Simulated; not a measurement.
# Y2S4O8, a composed functional: a self-consistent calculation at fixed positions

Program: an electronic-structure code (development build), plane waves with its own PAW datasets. The cell is a known structure type with other elements put in, at an estimated volume. It was generated, and needn't be a real material.

## Input

Lengths are in Å, energies in eV and positions fractional. Keys for the starting density, mixing and convergence are left out.

```yaml
crystal:
  lattice:
    - [-8.773755, 0.0, 0.0]
    - [0.0, 0.0, 5.259274]
    - [0.0, 4.789363, 2.629637]
  atoms:
    - { symbol: "Y", position: [0.75, 0.9704, 0.0598] }
    - { symbol: "Y", position: [0.25, 0.0302, 0.9402] }
    - { symbol: S, position: [0.9459, 0.361, 0.3434] }
    - { symbol: S, position: [0.0541, 0.7044, 0.6566] }
    - { symbol: S, position: [0.5541, 0.361, 0.3434] }
    - { symbol: S, position: [0.4459, 0.7044, 0.6566] }
    - { symbol: O, position: [0.9436, 0.9969, 0.3816] }
    - { symbol: O, position: [0.0564, 0.3785, 0.6184] }
    - { symbol: O, position: [0.5564, 0.9969, 0.3816] }
    - { symbol: O, position: [0.4436, 0.3785, 0.6184] }
    - { symbol: O, position: [0.0, 0.6412, 0.0] }
    - { symbol: O, position: [0.5, 0.6412, 0.0] }
    - { symbol: O, position: [0.75, 0.4678, 0.3698] }
    - { symbol: O, position: [0.25, 0.8376, 0.6302] }
kpoints:
  mp_grid: { grid: [2, 4, 4], shift: [0.5, 0.0, 0.5] }
magnetization:
  spin_polarized: false
scf:
  occupations: { method: cold, width: 0.0429 }
  lower_state_search: "off"
hamiltonian:
  pseudopotentials: { kind: paw }
  xc: { exchange: r2scan, correlation: pbe }
basis:
  ecutwfc: 500
```

## Result

- Free energy: -15868.4337 eV per cell, -1133.4596 eV per atom (its zero depends on the PAW datasets)
- Energy extrapolated to zero smearing: -15868.4342 eV per cell
- Valence electrons: 94
- k-points at the start of the run: 6
- Spin: not polarised

Electrons near each atom are the smooth valence density's integral over a sphere (radii in Å: Y 1.40, S 1.32, O 0.95). The spheres may overlap, only waves up to 11 Å⁻¹ are summed, and the values aren't ionic charges.

| Atom | Electrons |
|---|---|
| Y 1 | 8.60 |
| Y 2 | 8.60 |
| S 3 | 6.09 |
| S 4 | 6.09 |
| S 5 | 6.09 |
| S 6 | 6.09 |
| O 7 | 5.70 |
| O 8 | 5.70 |
| O 9 | 5.70 |
| O 10 | 5.70 |
| O 11 | 5.71 |
| O 12 | 5.71 |
| O 13 | 5.72 |
| O 14 | 5.72 |

Long-wave Fourier components of the smooth valence density, as its integral over the cell times exp(-iG·r), in electrons:

| h k l | d, Å | Re | Im |
|---|---|---|---|
| 0 0 1 | 4.789 | -7.72 | 0.00 |
| 0 1 0 | 4.610 | 0.84 | 6.16 |
| 0 1 1 | 4.610 | 0.84 | 6.16 |
| 2 0 0 | 4.387 | 13.8 | 0.00 |
| 1 0 1 | 4.204 | 22.1 | 0.00 |
| 1 0 -1 | 4.204 | -22.1 | 0.00 |
| 1 1 0 | 4.081 | 4.29 | -2.48 |
| 1 1 1 | 4.081 | -4.29 | 2.48 |
| 1 -1 0 | 4.081 | -4.29 | -2.48 |
| 1 -1 -1 | 4.081 | 4.29 | 2.48 |
| 2 0 1 | 3.235 | -9.62 | 0.00 |
| 2 0 -1 | 3.235 | -9.62 | 0.00 |
| 2 1 0 | 3.178 | -16.3 | 0.24 |
| 2 1 1 | 3.178 | -16.3 | 0.24 |

This state isn't known to be the ground state.
